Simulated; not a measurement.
# S4Cu2, a composed functional: a self-consistent calculation at fixed positions

Program: an electronic-structure code (development build), plane waves with its own PAW datasets. The cell is a known structure type with other elements put in, at an estimated volume. It was generated, and needn't be a real material.

## Input

Lengths are in Å, energies in eV and positions fractional. Keys for the starting density, mixing and convergence are left out.

```yaml
crystal:
  lattice:
    - [3.65016285, 0.0, 0.0]
    - [0.0, 3.65016285, 0.0]
    - [0.0, 0.0, 7.44722534]
  atoms:
    - { symbol: S, position: [0.0, 0.0, 0.0] }
    - { symbol: S, position: [0.5, 0.5, 0.0] }
    - { symbol: S, position: [0.5, 0.0, 0.63] }
    - { symbol: S, position: [0.0, 0.5, 0.37] }
    - { symbol: Cu, position: [0.5, 0.0, 0.27] }
    - { symbol: Cu, position: [0.0, 0.5, 0.73] }
kpoints:
  mp_grid: { grid: [5, 5, 3], shift: [0.0, 0.0, 0.5] }
magnetization:
  spin_polarized: false
scf:
  occupations: { method: fermi_dirac }
  lower_state_search: "off"
hamiltonian:
  pseudopotentials: { kind: paw }
  xc: { exchange: rpw86, correlation: lda }
basis:
  ecutwfc: 420
```

## Result

- Free energy: -17099.1781 eV per cell, -2849.8630 eV per atom (its zero depends on the PAW datasets)
- Energy extrapolated to zero smearing: -17099.0474 eV per cell
- Valence electrons: 62
- k-points at the start of the run: 12
- Spin: not polarised

Electrons near each atom are the smooth valence density's integral over a sphere (radii in Å: S 1.32, Cu 1.40). The spheres may overlap, only waves up to 11 Å⁻¹ are summed, and the values aren't ionic charges.

| Atom | Electrons |
|---|---|
| S 1 | 5.19 |
| S 2 | 5.19 |
| S 3 | 5.13 |
| S 4 | 5.13 |
| Cu 5 | 18.22 |
| Cu 6 | 18.22 |

Long-wave Fourier components of the smooth valence density, as its integral over the cell times exp(-iG·r), in electrons:

| h k l | d, Å | Re | Im |
|---|---|---|---|
| 0 0 1 | 7.447 | -1.35 | 0.00 |
| 0 0 2 | 3.724 | -24.1 | 0.00 |
| 0 1 1 | 3.278 | 0.00 | -25.5 |
| 0 1 -1 | 3.278 | 0.00 | 25.5 |
| 1 0 1 | 3.278 | 0.00 | 25.5 |
| 1 0 -1 | 3.278 | 0.00 | -25.5 |
| 0 1 2 | 2.607 | 0.00 | 2.78 |
| 0 1 -2 | 2.607 | 0.00 | -2.78 |
| 1 0 2 | 2.607 | 0.00 | -2.78 |
| 1 0 -2 | 2.607 | 0.00 | 2.78 |
| 1 1 0 | 2.581 | -26.9 | 0.00 |
| 1 -1 0 | 2.581 | -26.9 | 0.00 |
| 0 0 3 | 2.482 | 15.9 | 0.00 |
| 1 1 1 | 2.439 | 9.01 | 0.00 |

This state isn't known to be the ground state.
